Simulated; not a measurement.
# Ta2O5, PBE with spin-orbit coupling: a self-consistent calculation at fixed positions

Program: an electronic-structure code (development build), plane waves with its own PAW datasets. The cell is strained, with displaced atoms. It was generated, and needn't be a real material.

## Input

Lengths are in Å, energies in eV and positions fractional. Keys for the starting density, mixing and convergence are left out.

```yaml
crystal:
  lattice:
    - [2.53825142, 2.28171893, -0.00592412]
    - [2.61564006, -2.36777181, -0.04052114]
    - [1.85269647, -0.07104821, -5.53493474]
  atoms:
    - { symbol: Ta, position: [0.21261998, 0.22578839, 0.73010645] }
    - { symbol: Ta, position: [0.78859068, 0.7879617, 0.26665644] }
    - { symbol: O, position: [0.35611113, 0.02347401, 0.06469544] }
    - { symbol: O, position: [0.97097141, 0.65061214, 0.93922904] }
    - { symbol: O, position: [0.77542107, 0.41362419, 0.66629713] }
    - { symbol: O, position: [0.5899223, 0.23664863, 0.31849619] }
    - { symbol: O, position: [0.19742258, 0.8077445, 0.49931496] }
kpoints:
  mp_grid: { grid: [5, 5, 3], shift: [0.0, 0.0, 0.0] }
magnetization:
  noncollinear: true
  spin_orbit: true
scf:
  occupations: { method: fermi_dirac }
hamiltonian:
  pseudopotentials: { kind: paw_fr }
  xc: pbe
basis:
  ecutwfc: 420
```

## Result

- Free energy: -22746.8814 eV per cell, -3249.5545 eV per atom (its zero depends on the PAW datasets)
- Energy extrapolated to zero smearing: -22746.8800 eV per cell
- Valence electrons: 56
- k-points at the start of the run: 38
- Spin: spinor wavefunctions, with every site's spin moment under 0.01 μB

Electrons near each atom are the smooth valence density's integral over a sphere (radii in Å: Ta 1.40, O 0.95). The spheres may overlap, only waves up to 11 Å⁻¹ are summed, and the values aren't ionic charges.

| Atom | Electrons |
|---|---|
| Ta 1 | 12.31 |
| Ta 2 | 12.13 |
| O 3 | 5.81 |
| O 4 | 5.77 |
| O 5 | 6.11 |
| O 6 | 5.99 |
| O 7 | 5.84 |

Long-wave Fourier components of the smooth valence density, as its integral over the cell times exp(-iG·r), in electrons:

| h k l | d, Å | Re | Im |
|---|---|---|---|
| 0 0 1 | 5.518 | -2.61 | -0.43 |
| 0 1 0 | 3.409 | 2.77 | 0.32 |
| 1 0 0 | 3.318 | 3.38 | -0.17 |
| 0 1 1 | 3.269 | 11.4 | -5.48 |
| 1 0 1 | 3.153 | 10.6 | 5.59 |
| 0 0 2 | 2.759 | -5.94 | -0.81 |
| 0 1 -1 | 2.633 | -6.00 | 8.03 |
| 1 0 -1 | 2.610 | -6.61 | -7.48 |
| 1 1 1 | 2.557 | -1.17 | 0.01 |
| 0 1 2 | 2.449 | -1.85 | 8.10 |
| 1 1 0 | 2.436 | -7.33 | 0.14 |
| 1 0 2 | 2.384 | -1.27 | -7.22 |
| 1 -1 0 | 2.324 | -1.66 | -14.2 |
| 1 1 2 | 2.219 | -3.67 | -0.37 |

This state isn't known to be the ground state.
